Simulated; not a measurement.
# H8, a composed functional: a self-consistent calculation at fixed positions

Program: an electronic-structure code (development build), plane waves with its own PAW datasets. The cell is strained, with displaced atoms. It was generated, and needn't be a real material.

## Input

Lengths are in Å, energies in eV and positions fractional. Keys for the starting density, mixing and convergence are left out.

```yaml
crystal:
  lattice:
    - [0.895279, 1.611867, -3.190285]
    - [-1.977124, 3.328031, -0.001843]
    - [1.030036, 1.686251, 3.272327]
  atoms:
    - { symbol: H, position: [0.040123, 0.140254, 0.286747] }
    - { symbol: H, position: [0.054753, 0.637281, 0.305329] }
    - { symbol: H, position: [0.53835, 0.169771, 0.772117] }
    - { symbol: H, position: [0.542175, 0.677168, 0.80478] }
    - { symbol: H, position: [0.448999, 0.351439, 0.18883] }
    - { symbol: H, position: [0.462068, 0.844933, 0.196228] }
    - { symbol: H, position: [0.956724, 0.324234, 0.71713] }
    - { symbol: H, position: [0.955987, 0.843219, 0.691606] }
kpoints:
  mp_grid: { grid: [6, 5, 6], shift: [0.5, 0.5, 0.5] }
magnetization:
  spin_polarized: false
scf:
  occupations: { method: gaussian, width: 0.2004 }
  lower_state_search: "off"
hamiltonian:
  pseudopotentials: { kind: paw }
  xc: { exchange: r2scan, correlation: pbesol }
basis:
  ecutwfc: 500
```

## Result

- Free energy: -115.3357 eV per cell, -14.4170 eV per atom (its zero depends on the PAW datasets)
- Energy extrapolated to zero smearing: -115.3244 eV per cell
- Valence electrons: 8
- k-points at the start of the run: 90
- Spin: not polarised

Electrons near each atom are the smooth valence density's integral over a sphere (radii in Å: H 0.66). The spheres may overlap, only waves up to 11 Å⁻¹ are summed, and the values aren't ionic charges.

| Atom | Electrons |
|---|---|
| H 1 | 0.44 |
| H 2 | 0.44 |
| H 3 | 0.44 |
| H 4 | 0.44 |
| H 5 | 0.44 |
| H 6 | 0.44 |
| H 7 | 0.44 |
| H 8 | 0.44 |

Long-wave Fourier components of the smooth valence density, as its integral over the cell times exp(-iG·r), in electrons:

| h k l | d, Å | Re | Im |
|---|---|---|---|
| 0 1 0 | 3.385 | 0.06 | -0.02 |
| 1 0 -1 | 3.228 | -0.09 | 0.01 |
| 0 0 1 | 3.025 | 0.03 | 0.03 |
| 0 1 1 | 2.976 | -0.01 | 0.07 |
| 1 1 0 | 2.918 | 0.04 | 0.00 |
| 1 0 0 | 2.907 | -0.01 | -0.06 |
| 1 1 -1 | 2.365 | -0.03 | -0.18 |
| 1 -1 -1 | 2.308 | 0.03 | 0.14 |
| 1 1 1 | 1.908 | 0.00 | -0.14 |
| 0 1 -1 | 1.889 | -0.10 | -0.06 |
| 1 2 0 | 1.853 | 0.12 | -0.24 |
| 0 2 1 | 1.853 | -0.12 | -0.25 |
| 1 0 -2 | 1.850 | -0.03 | -0.14 |
| 1 -1 0 | 1.845 | 0.03 | 0.10 |

This state isn't known to be the ground state.
